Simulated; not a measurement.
# Pb3HoCl4Be2, PBE: a self-consistent calculation at fixed positions

Program: an electronic-structure code (development build), plane waves with its own PAW datasets. The cell is a stack of two films. It was generated, and needn't be a real material.

## Input

Lengths are in Å, energies in eV and positions fractional. Keys for the starting density, mixing and convergence are left out.

```yaml
crystal:
  lattice:
    - [5.207743, 0.002531, -0.021199]
    - [-0.002516, -5.062932, -0.076705]
    - [-0.042754, 0.155592, 10.483364]
  atoms:
    - { symbol: Pb, position: [0.039764, 0.932624, 0.335902] }
    - { symbol: Pb, position: [0.521161, 0.972395, 0.11262] }
    - { symbol: Pb, position: [0.527865, 0.425619, 0.327392] }
    - { symbol: Ho, position: [0.048603, 0.388977, 0.119864] }
    - { symbol: Cl, position: [0.896187, 0.370598, 0.822072] }
    - { symbol: Cl, position: [0.493562, 0.354434, 0.591483] }
    - { symbol: Cl, position: [0.871966, 0.870269, 0.581138] }
    - { symbol: Cl, position: [0.484267, 0.82948, 0.832834] }
    - { symbol: Be, position: [0.693639, 0.632566, 0.705286] }
    - { symbol: Be, position: [0.692278, 0.127121, 0.712942] }
kpoints:
  mp_grid: { grid: [4, 4, 2], shift: [0.5, 0.5, 0.0] }
magnetization:
  spin_polarized: false
scf:
  occupations: { method: fermi_dirac }
  lower_state_search: "off"
hamiltonian:
  pseudopotentials: { kind: paw }
  xc: pbe
basis:
  ecutwfc: 420
```

## Result

- Free energy: -51545.9595 eV per cell, -5154.5959 eV per atom (its zero depends on the PAW datasets)
- Energy extrapolated to zero smearing: -51545.5829 eV per cell
- Valence electrons: 95
- k-points at the start of the run: 16
- Spin: not polarised

Electrons near each atom are the smooth valence density's integral over a sphere (radii in Å: Pb 1.40, Ho 1.40, Cl 1.28, Be 1.31). The spheres may overlap, only waves up to 11 Å⁻¹ are summed, and the values aren't ionic charges.

| Atom | Electrons |
|---|---|
| Pb 1 | 11.99 |
| Pb 2 | 12.04 |
| Pb 3 | 12.01 |
| Ho 4 | 18.89 |
| Cl 5 | 6.32 |
| Cl 6 | 6.32 |
| Cl 7 | 6.32 |
| Cl 8 | 6.28 |
| Be 9 | 2.53 |
| Be 10 | 2.41 |

Long-wave Fourier components of the smooth valence density, as its integral over the cell times exp(-iG·r), in electrons:

| h k l | d, Å | Re | Im |
|---|---|---|---|
| 0 0 1 | 10.479 | 5.67 | -23.5 |
| 0 0 2 | 5.240 | -12.0 | -11.6 |
| 1 0 0 | 5.208 | 1.86 | 4.22 |
| 0 1 0 | 5.061 | -3.05 | -9.21 |
| 1 0 -1 | 4.679 | 13.3 | 1.90 |
| 1 0 1 | 4.648 | -5.27 | -11.1 |
| 0 1 -1 | 4.612 | 4.20 | -7.06 |
| 0 1 1 | 4.505 | -9.67 | -4.46 |
| 1 0 -2 | 3.709 | 1.95 | 3.75 |
| 0 1 -2 | 3.696 | 12.0 | -2.34 |
| 1 0 2 | 3.679 | -0.58 | -5.64 |
| 1 -1 0 | 3.632 | -2.12 | 5.57 |
| 1 1 0 | 3.627 | -5.51 | -2.57 |
| 0 1 2 | 3.587 | -6.77 | 3.26 |

This state isn't known to be the ground state.
